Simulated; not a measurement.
# Sb4S4Ni4, PBE: a self-consistent calculation at fixed positions

Program: an electronic-structure code (development build), plane waves with its own PAW datasets. The cell is a crystal's, with a point defect. It was generated, and needn't be a real material.

## Input

Lengths are in Å, energies in eV and positions fractional. Keys for the starting density, mixing and convergence are left out.

```yaml
crystal:
  lattice:
    - [5.969576, 0.03565, 0.027535]
    - [0.03565, 6.128055, 0.04339]
    - [0.027535, 0.04339, 6.038872]
  atoms:
    - { symbol: Sb, position: [0.380268, 0.407961, 0.3097] }
    - { symbol: Sb, position: [0.111909, 0.646001, 0.912233] }
    - { symbol: Sb, position: [0.927256, 0.114277, 0.644184] }
    - { symbol: Sb, position: [0.617203, 0.877965, 0.127032] }
    - { symbol: S, position: [0.620447, 0.625329, 0.561522] }
    - { symbol: Ni, position: [0.873349, 0.336449, 0.069559] }
    - { symbol: S, position: [0.083231, 0.915223, 0.375762] }
    - { symbol: S, position: [0.427238, 0.179149, 0.905207] }
    - { symbol: Ni, position: [0.954687, 0.992838, 0.992555] }
    - { symbol: Ni, position: [0.459717, 0.96575, 0.490527] }
    - { symbol: Ni, position: [0.504587, 0.511717, 0.994259] }
    - { symbol: S, position: [0.05348, 0.499616, 0.506363] }
kpoints:
  mp_grid: { grid: [3, 3, 3], shift: [0.5, 0.5, 0.5] }
magnetization:
  spin_polarized: false
scf:
  occupations: { method: fermi_dirac }
  lower_state_search: "off"
hamiltonian:
  pseudopotentials: { kind: paw }
  xc: pbe
basis:
  ecutwfc: 420
```

## Result

- Free energy: -52901.1535 eV per cell, -4408.4295 eV per atom (its zero depends on the PAW datasets)
- Energy extrapolated to zero smearing: -52901.0342 eV per cell
- Valence electrons: 156
- k-points at the start of the run: 14
- Spin: not polarised

Electrons near each atom are the smooth valence density's integral over a sphere (radii in Å: Sb 1.40, S 1.32, Ni 1.38). The spheres may overlap, only waves up to 11 Å⁻¹ are summed, and the values aren't ionic charges.

| Atom | Electrons |
|---|---|
| Sb 1 | 13.42 |
| Sb 2 | 13.19 |
| Sb 3 | 13.34 |
| Sb 4 | 13.28 |
| S 5 | 5.29 |
| Ni 6 | 17.51 |
| S 7 | 5.50 |
| S 8 | 5.36 |
| Ni 9 | 18.35 |
| Ni 10 | 17.56 |
| Ni 11 | 18.28 |
| S 12 | 5.41 |

Long-wave Fourier components of the smooth valence density, as its integral over the cell times exp(-iG·r), in electrons:

| h k l | d, Å | Re | Im |
|---|---|---|---|
| 0 1 0 | 6.127 | 6.06 | -3.58 |
| 0 0 1 | 6.038 | 30.3 | -9.59 |
| 1 0 0 | 5.969 | -1.87 | 7.33 |
| 0 1 1 | 4.332 | -20.9 | 5.17 |
| 1 1 0 | 4.301 | 20.2 | 0.05 |
| 0 1 -1 | 4.271 | -16.7 | -6.78 |
| 1 0 1 | 4.264 | 17.1 | 33.2 |
| 1 -1 0 | 4.251 | 5.91 | 22.3 |
| 1 0 -1 | 4.226 | 15.1 | -0.63 |
| 1 1 1 | 3.531 | 28.9 | 16.4 |
| 1 -1 -1 | 3.482 | 11.2 | 7.33 |
| 1 1 -1 | 3.476 | 30.6 | -2.52 |
| 1 -1 1 | 3.470 | 18.1 | 2.13 |
| 0 2 0 | 3.064 | 38.6 | 14.3 |

This state isn't known to be the ground state.
